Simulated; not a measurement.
# OCI2H2, PBEsol: a self-consistent calculation at fixed positions

Program: an electronic-structure code (development build), plane waves with its own PAW datasets. The system is an isolated atom, molecule or cluster in a periodic box.

## Input

Lengths are in Å, energies in eV and positions fractional. Keys for the starting density, mixing and convergence are left out.

```yaml
crystal:
  lattice:
    - [10.943708, 0.0, 0.0]
    - [0.0, 9.921266, 0.0]
    - [0.0, 0.0, 9.615275]
  atoms:
    - { symbol: O, position: [0.557952763, 0.461208298, 0.435732221] }
    - { symbol: C, position: [0.43419991, 0.437265658, 0.464945447] }
    - { symbol: I, position: [0.662357772, 0.454211632, 0.615709626] }
    - { symbol: H, position: [0.394177802, 0.37243812, 0.384290374] }
    - { symbol: H, position: [0.416918792, 0.386346312, 0.566749033] }
    - { symbol: I, position: [0.337642228, 0.62756188, 0.459359138] }
kpoints:
  mp_grid: { grid: [1, 1, 1], shift: [0.0, 0.0, 0.0] }
magnetization:
  spin_polarized: false
scf:
  occupations: { method: gaussian, width: 0.0332 }
  lower_state_search: "off"
hamiltonian:
  pseudopotentials: { kind: paw }
  xc: pbesol
total_charge: -1
basis:
  ecutwfc: 420
```

## Result

- Free energy: -15702.9212 eV per cell, -2617.1535 eV per atom (its zero depends on the PAW datasets)
- Energy extrapolated to zero smearing: -15702.9118 eV per cell
- Valence electrons: 47
- k-points at the start of the run: 1
- Spin: not polarised

Electrons near each atom are the smooth valence density's integral over a sphere (radii in Å: O 0.95, C 1.06, I 1.40, H 0.66). The spheres may overlap, only waves up to 11 Å⁻¹ are summed, and the values aren't ionic charges.

| Atom | Electrons |
|---|---|
| O 1 | 5.78 |
| C 2 | 4.52 |
| I 3 | 15.15 |
| H 4 | 0.87 |
| H 5 | 0.84 |
| I 6 | 15.16 |

Long-wave Fourier components of the smooth valence density, as its integral over the cell times exp(-iG·r), in electrons:

| h k l | d, Å | Re | Im |
|---|---|---|---|
| 1 0 0 | 10.944 | -27.9 | -0.20 |
| 0 1 0 | 9.921 | -37.7 | 2.90 |
| 0 0 1 | 9.615 | -38.5 | 3.42 |
| 1 1 0 | 7.350 | 35.4 | -3.48 |
| 1 -1 0 | 7.350 | 10.2 | -3.59 |
| 1 0 1 | 7.223 | 11.3 | 2.81 |
| 1 0 -1 | 7.223 | 35.1 | 3.50 |
| 0 1 1 | 6.905 | 35.4 | -7.84 |
| 0 1 -1 | 6.905 | 26.0 | 0.29 |
| 1 1 1 | 5.840 | -21.7 | 2.08 |
| 1 1 -1 | 5.840 | -37.5 | 0.10 |
| 1 -1 1 | 5.840 | 3.63 | 0.61 |
| 1 -1 -1 | 5.840 | -19.9 | -0.69 |
| 2 0 0 | 5.472 | -6.09 | 0.17 |

This state isn't known to be the ground state.
